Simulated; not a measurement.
# Mn2Se2, r2SCANh: a self-consistent calculation at fixed positions

Program: an electronic-structure code (development build), plane waves with its own PAW datasets. The cell is a known structure type with other elements put in, at an estimated volume. It was generated, and needn't be a real material.

## Input

Lengths are in Å, energies in eV and positions fractional. Keys for the starting density, mixing and convergence are left out.

```yaml
crystal:
  lattice:
    - [1.972581, 3.416611, 0.0]
    - [-1.972581, 3.416611, 0.0]
    - [0.0, 0.0, 6.43855]
  atoms:
    - { symbol: Mn, position: [0.66667, 0.66666, 0.0], spin: 4.5 }
    - { symbol: Mn, position: [0.33334, 0.33333, 0.5], spin: 4.5 }
    - { symbol: Se, position: [0.66667, 0.66666, 0.375] }
    - { symbol: Se, position: [0.33334, 0.33333, 0.875] }
kpoints:
  mp_grid: { grid: [5, 5, 3], shift: [0, 0, 0] }
magnetization:
  spin_polarized: true
scf:
  occupations: { method: fermi_dirac, width: 0.036 }
hamiltonian:
  pseudopotentials: { kind: paw }
  xc: r2scanh
basis:
  ecutwfc: 500
```

## Result

- Free energy: -18766.1648 eV per cell, -4691.5412 eV per atom (its zero depends on the PAW datasets)
- Energy extrapolated to zero smearing: -18766.1648 eV per cell
- Valence electrons: 62
- k-points at the start of the run: 10
- Spin: collinear
- Total spin moment of the cell: about 0.0 μB

Electrons near each atom are the smooth valence density's integral over a sphere (radii in Å: Mn 1.40, Se 1.40). The spheres may overlap, only waves up to 11 Å⁻¹ are summed, and the values aren't ionic charges. The spin moments are the program's own, from other spheres that don't overlap.

| Atom | Electrons | Spin moment, μB |
|---|---|---|
| Mn 1 | 14.27 | -4.19 |
| Mn 2 | 14.27 | 4.19 |
| Se 3 | 15.40 | 0.04 |
| Se 4 | 15.40 | -0.04 |

Long-wave Fourier components of the smooth valence density, as its integral over the cell times exp(-iG·r), in electrons:

| h k l | d, Å | Re | Im |
|---|---|---|---|
| 1 1 0 | 3.417 | -22.9 | 0.00 |
| 0 1 0 | 3.417 | -22.9 | 0.00 |
| 1 0 0 | 3.417 | -22.9 | 0.00 |
| 0 0 2 | 3.219 | 21.4 | 22.9 |
| 1 1 1 | 3.018 | -13.5 | -4.47 |
| 1 1 -1 | 3.018 | 13.5 | -4.47 |
| 0 1 1 | 3.018 | 13.5 | 4.47 |
| 0 1 -1 | 3.018 | -13.5 | 4.47 |
| 1 0 1 | 3.018 | 13.5 | 4.47 |
| 1 0 -1 | 3.018 | -13.5 | 4.47 |
| 1 1 2 | 2.343 | -8.75 | -9.02 |
| 1 1 -2 | 2.343 | -8.75 | 9.02 |
| 0 1 2 | 2.343 | -8.75 | -9.02 |
| 0 1 -2 | 2.343 | -8.75 | 9.02 |

This state isn't known to be the ground state.
